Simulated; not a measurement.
# Sr4Tl4Al2, r2SCAN: a self-consistent calculation at fixed positions

Program: an electronic-structure code (development build), plane waves with its own PAW datasets. The cell is a known structure type with other elements put in, at an estimated volume. It was generated, and needn't be a real material.

## Input

Lengths are in Å, energies in eV and positions fractional. Keys for the starting density, mixing and convergence are left out.

```yaml
crystal:
  lattice:
    - [-5.690628, 0.0, 3.302362]
    - [5.690628, 0.0, 3.302362]
    - [0.0, 8.514441, 3.302362]
  atoms:
    - { symbol: Sr, position: [0.30638, 0.6416, 0.09872] }
    - { symbol: Sr, position: [0.74032, 0.4051, 0.90128] }
    - { symbol: Sr, position: [0.3916, 0.55638, 0.59872] }
    - { symbol: Sr, position: [0.1551, 0.99032, 0.40128] }
    - { symbol: Tl, position: [0.74642, 0.069, 0.24458] }
    - { symbol: Tl, position: [0.31358, 0.991, 0.75542] }
    - { symbol: Tl, position: [0.819, 0.99642, 0.74458] }
    - { symbol: Tl, position: [0.741, 0.56358, 0.25542] }
    - { symbol: Al, position: [0.0, 0.0, 0.0] }
    - { symbol: Al, position: [0.75, 0.25, 0.5] }
kpoints:
  mp_grid: { grid: [4, 4, 2], shift: [0.5, 0.5, 0.0] }
magnetization:
  spin_polarized: false
scf:
  occupations: { method: fermi_dirac, width: 0.0336 }
  lower_state_search: "off"
hamiltonian:
  pseudopotentials: { kind: paw }
  xc: r2scan
basis:
  ecutwfc: 500
```

## Result

- Free energy: -61138.6075 eV per cell, -6113.8608 eV per atom (its zero depends on the PAW datasets)
- Energy extrapolated to zero smearing: -61138.5923 eV per cell
- Valence electrons: 98
- k-points at the start of the run: 12
- Spin: not polarised

Electrons near each atom are the smooth valence density's integral over a sphere (radii in Å: Sr 1.40, Tl 1.40, Al 1.40). The spheres may overlap, only waves up to 11 Å⁻¹ are summed, and the values aren't ionic charges.

| Atom | Electrons |
|---|---|
| Sr 1 | 7.98 |
| Sr 2 | 7.98 |
| Sr 3 | 7.98 |
| Sr 4 | 7.98 |
| Tl 5 | 11.42 |
| Tl 6 | 11.43 |
| Tl 7 | 11.42 |
| Tl 8 | 11.43 |
| Al 9 | 1.90 |
| Al 10 | 1.90 |

Long-wave Fourier components of the smooth valence density, as its integral over the cell times exp(-iG·r), in electrons:

| h k l | d, Å | Re | Im |
|---|---|---|---|
| 0 1 0 | 5.416 | 12.4 | 3.29 |
| 0 1 1 | 5.416 | -3.28 | 12.5 |
| 1 0 0 | 5.416 | -3.29 | 12.4 |
| 1 0 1 | 5.416 | 12.5 | 3.28 |
| 1 -1 1 | 4.731 | -8.85 | 0.00 |
| 1 -1 -1 | 4.731 | -8.85 | 0.00 |
| 0 0 2 | 4.257 | -26.4 | 0.00 |
| 0 1 2 | 4.027 | -10.5 | 8.42 |
| 0 1 -1 | 4.027 | -8.42 | -10.5 |
| 1 0 2 | 4.027 | -8.42 | -10.5 |
| 1 0 -1 | 4.027 | -10.5 | 8.42 |
| 1 -1 2 | 3.409 | 19.1 | 0.00 |
| 1 -1 -2 | 3.409 | -19.1 | 0.00 |
| 1 -2 0 | 3.230 | -0.28 | 1.27 |

This state isn't known to be the ground state.
